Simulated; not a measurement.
# Pd2SmI2, LDA with spin-orbit coupling: a self-consistent calculation at fixed positions

Program: an electronic-structure code (development build), plane waves with its own PAW datasets. The cell is a known structure type with other elements put in, then strained and with its atoms displaced. It was generated, and needn't be a real material.

## Input

Lengths are in Å, energies in eV and positions fractional. Keys for the starting density, mixing and convergence are left out.

```yaml
crystal:
  lattice:
    - [-0.093214, 4.678524, -0.036192]
    - [4.711723, -0.093214, -0.037101]
    - [2.353188, 2.335512, -5.680834]
  atoms:
    - { symbol: Pd, position: [0.719529, 0.28085, 0.480346], spin: 1, spin_axis: [-0.01992, 0.99977, -0.00773] }
    - { symbol: Pd, position: [0.214192, 0.736012, 0.475553], spin: 1, spin_axis: [-0.01992, 0.99977, -0.00773] }
    - { symbol: Sm, position: [0.013719, 0.974727, 0.025929], spin: 5, spin_axis: [-0.01992, 0.99977, -0.00773] }
    - { symbol: I, position: [0.305868, 0.398765, 0.282626] }
    - { symbol: I, position: [0.51947, 0.613589, 0.823605] }
kpoints:
  mp_grid: { grid: [4, 4, 3], shift: [0.5, 0.0, 0.0] }
magnetization:
  noncollinear: true
  spin_orbit: true
scf:
  occupations: { method: fermi_dirac }
hamiltonian:
  pseudopotentials: { kind: paw_fr }
  xc: lda
basis:
  ecutwfc: 420
```

## Result

- Free energy: -36466.9844 eV per cell, -7293.3969 eV per atom (its zero depends on the PAW datasets)
- Energy extrapolated to zero smearing: -36466.8510 eV per cell
- Valence electrons: 86
- k-points at the start of the run: 48
- Spin: spinor wavefunctions
- Total spin moment of the cell: about (4.9, -3.5, 0.1) μB

Electrons near each atom are the smooth valence density's integral over a sphere (radii in Å: Pd 1.40, Sm 1.40, I 1.40). The spheres may overlap, only waves up to 11 Å⁻¹ are summed, and the values aren't ionic charges. The spin moments are the program's own, under a smooth weight round each atom that overlaps its neighbours', so an atom can show some of a neighbour's spin and they needn't add up to the total.

| Atom | Electrons | Spin moment (x, y, z), μB |
|---|---|---|
| Pd 1 | 17.32 | -0.01, 0.01, 0.00 |
| Pd 2 | 17.43 | -0.01, 0.01, 0.00 |
| Sm 3 | 13.73 | 4.41, -3.14, 0.06 |
| I 4 | 15.50 | -0.01, 0.00, 0.00 |
| I 5 | 15.23 | -0.01, 0.01, 0.00 |

Long-wave Fourier components of the smooth valence density, as its integral over the cell times exp(-iG·r), in electrons:

| h k l | d, Å | Re | Im |
|---|---|---|---|
| 0 0 1 | 5.643 | -15.1 | -7.70 |
| 0 1 1 | 4.371 | -1.27 | 7.08 |
| 1 0 1 | 4.344 | -7.78 | -7.23 |
| 0 1 0 | 4.321 | -12.8 | 2.89 |
| 1 0 0 | 4.295 | -5.30 | -11.4 |
| 1 -1 0 | 3.386 | 3.46 | 3.41 |
| 1 1 1 | 3.253 | 7.12 | -4.20 |
| 0 1 2 | 2.962 | 13.6 | -10.0 |
| 1 0 2 | 2.954 | 20.7 | -4.43 |
| 0 1 -1 | 2.916 | 20.6 | 5.15 |
| 1 0 -1 | 2.909 | 14.8 | 8.37 |
| 1 -1 -1 | 2.904 | 32.5 | 4.00 |
| 1 -1 1 | 2.903 | 31.0 | 6.06 |
| 1 1 2 | 2.846 | 28.6 | 7.11 |

This state isn't known to be the ground state. An open f shell has many self-consistent states, and a run often ends in a higher one.
